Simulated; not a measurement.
# Mn2F4, r2SCAN +U: a self-consistent calculation at fixed positions

Program: an electronic-structure code (development build), plane waves with its own PAW datasets. The cell is a known structure type with other elements put in, at an estimated volume. It was generated, and needn't be a real material.

## Input

Lengths are in Å, energies in eV and positions fractional. Keys for the starting density, mixing and convergence are left out.

```yaml
crystal:
  lattice:
    - [5.07543744, 0.0, 0.0]
    - [0.0, 5.07543744, 0.0]
    - [0.0, 0.0, 3.33634731]
  atoms:
    - { symbol: Mn, position: [0.0, 0.0, 0.0], spin: 5.0 }
    - { symbol: Mn, position: [0.5, 0.5, 0.5], spin: 5.0 }
    - { symbol: F, position: [0.304, 0.304, 0.0] }
    - { symbol: F, position: [0.696, 0.696, 0.0] }
    - { symbol: F, position: [0.804, 0.196, 0.5] }
    - { symbol: F, position: [0.196, 0.804, 0.5] }
kpoints:
  mp_grid: { grid: [4, 4, 5], shift: [0.0, 0.0, 0.5] }
magnetization:
  spin_polarized: true
scf:
  occupations: { method: fermi_dirac, width: 0.064 }
  lower_state_search: full
hamiltonian:
  pseudopotentials: { kind: paw }
  xc: r2scan
  hubbard:
    projectors: all-electron-ortho-atomic
    sites: [{ species: Mn, l: d, u_eff: 1.72 }]
basis:
  ecutwfc: 500
```

## Result

- Free energy: -11052.2271 eV per cell, -1842.0379 eV per atom (its zero depends on the PAW datasets)
- Energy extrapolated to zero smearing: -11052.2271 eV per cell
- Valence electrons: 58
- k-points at the start of the run: 42 (the crystal's symmetry wasn't imposed)
- Spin: collinear
- Total spin moment of the cell: about 0.0 μB

Electrons near each atom are the smooth valence density's integral over a sphere (radii in Å: Mn 1.40, F 0.96). The spheres may overlap, only waves up to 11 Å⁻¹ are summed, and the values aren't ionic charges. The spin moments are the program's own, from other spheres that don't overlap.

| Atom | Electrons | Spin moment, μB |
|---|---|---|
| Mn 1 | 13.83 | -4.34 |
| Mn 2 | 13.83 | 4.34 |
| F 3 | 6.74 | 0.02 |
| F 4 | 6.74 | 0.02 |
| F 5 | 6.74 | -0.02 |
| F 6 | 6.74 | -0.02 |

Long-wave Fourier components of the smooth valence density, as its integral over the cell times exp(-iG·r), in electrons:

| h k l | d, Å | Re | Im |
|---|---|---|---|
| 1 1 0 | 3.589 | 25.0 | 0.00 |
| 1 -1 0 | 3.589 | 25.0 | 0.00 |
| 0 1 1 | 2.788 | 12.7 | 0.00 |
| 0 1 -1 | 2.788 | 12.7 | 0.00 |
| 1 0 1 | 2.788 | 12.7 | 0.00 |
| 1 0 -1 | 2.788 | 12.7 | 0.00 |
| 0 2 0 | 2.538 | 3.19 | 0.00 |
| 2 0 0 | 2.538 | 3.19 | 0.00 |
| 1 1 1 | 2.444 | -17.2 | 0.00 |
| 1 1 -1 | 2.444 | -17.2 | 0.00 |
| 1 -1 1 | 2.444 | 17.2 | 0.00 |
| 1 -1 -1 | 2.444 | 17.2 | 0.00 |
| 1 2 0 | 2.270 | 10.8 | 0.00 |
| 1 -2 0 | 2.270 | -10.8 | 0.00 |

This state isn't known to be the ground state.
